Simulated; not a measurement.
# Lu4Se8Ta2, a composed functional: a self-consistent calculation at fixed positions

Program: an electronic-structure code (development build), plane waves with its own PAW datasets. The cell is a known structure type with other elements put in, at an estimated volume. It was generated, and needn't be a real material.

## Input

Lengths are in Å, energies in eV and positions fractional. Keys for the starting density, mixing and convergence are left out.

```yaml
crystal:
  lattice:
    - [0.0, 5.807016, 5.807016]
    - [5.807016, 0.0, 5.807016]
    - [5.807016, 5.807016, 0.0]
  atoms:
    - { symbol: Lu, position: [0.625, 0.625, 0.625] }
    - { symbol: Lu, position: [0.125, 0.625, 0.625] }
    - { symbol: Lu, position: [0.625, 0.625, 0.125] }
    - { symbol: Lu, position: [0.625, 0.125, 0.625] }
    - { symbol: Se, position: [0.374, 0.374, 0.374] }
    - { symbol: Se, position: [0.372, 0.876, 0.876] }
    - { symbol: Se, position: [0.374, 0.374, 0.878] }
    - { symbol: Se, position: [0.876, 0.372, 0.876] }
    - { symbol: Se, position: [0.878, 0.374, 0.374] }
    - { symbol: Se, position: [0.876, 0.876, 0.876] }
    - { symbol: Se, position: [0.374, 0.878, 0.374] }
    - { symbol: Se, position: [0.876, 0.876, 0.372] }
    - { symbol: Ta, position: [0.0, 0.0, 0.0] }
    - { symbol: Ta, position: [0.25, 0.25, 0.25] }
kpoints:
  mp_grid: { grid: [3, 3, 3], shift: [0.0, 0.0, 0.0] }
magnetization:
  spin_polarized: false
scf:
  occupations: { method: gaussian, width: 0.1245 }
  lower_state_search: "off"
hamiltonian:
  pseudopotentials: { kind: paw }
  xc: { exchange: { rpw86: 0.38, pbe: 0.62 }, correlation: lda }
basis:
  ecutwfc: 420
```

## Result

- Free energy: -123633.9437 eV per cell, -8830.9960 eV per atom (its zero depends on the PAW datasets)
- Energy extrapolated to zero smearing: -123633.8760 eV per cell
- Valence electrons: 254
- k-points at the start of the run: 4
- Spin: not polarised

Electrons near each atom are the smooth valence density's integral over a sphere (radii in Å: Lu 1.40, Se 1.40, Ta 1.40). The spheres may overlap, only waves up to 11 Å⁻¹ are summed, and the values aren't ionic charges.

| Atom | Electrons |
|---|---|
| Lu 1 | 22.73 |
| Lu 2 | 22.73 |
| Lu 3 | 22.73 |
| Lu 4 | 22.73 |
| Se 5 | 15.19 |
| Se 6 | 15.19 |
| Se 7 | 15.19 |
| Se 8 | 15.19 |
| Se 9 | 15.19 |
| Se 10 | 15.19 |
| Se 11 | 15.19 |
| Se 12 | 15.19 |
| Ta 13 | 11.22 |
| Ta 14 | 11.22 |

Long-wave Fourier components of the smooth valence density, as its integral over the cell times exp(-iG·r), in electrons:

| h k l | d, Å | Re | Im |
|---|---|---|---|
| 1 1 1 | 6.705 | -20.2 | -20.2 |
| 0 0 1 | 6.705 | -20.2 | 20.2 |
| 0 1 0 | 6.705 | -20.2 | 20.2 |
| 1 0 0 | 6.705 | -20.2 | 20.2 |
| 1 1 2 | 4.106 | 17.4 | 0.00 |
| 1 2 1 | 4.106 | 17.4 | 0.00 |
| 1 -1 0 | 4.106 | 17.4 | 0.00 |
| 2 1 1 | 4.106 | 17.4 | 0.00 |
| 0 1 -1 | 4.106 | 17.4 | 0.00 |
| 1 0 -1 | 4.106 | 17.4 | 0.00 |
| 2 2 1 | 3.502 | 34.2 | -34.2 |
| 0 1 2 | 3.502 | 34.2 | 34.2 |
| 0 2 1 | 3.502 | 34.2 | 34.2 |
| 1 0 2 | 3.502 | 34.2 | 34.2 |

This state isn't known to be the ground state.
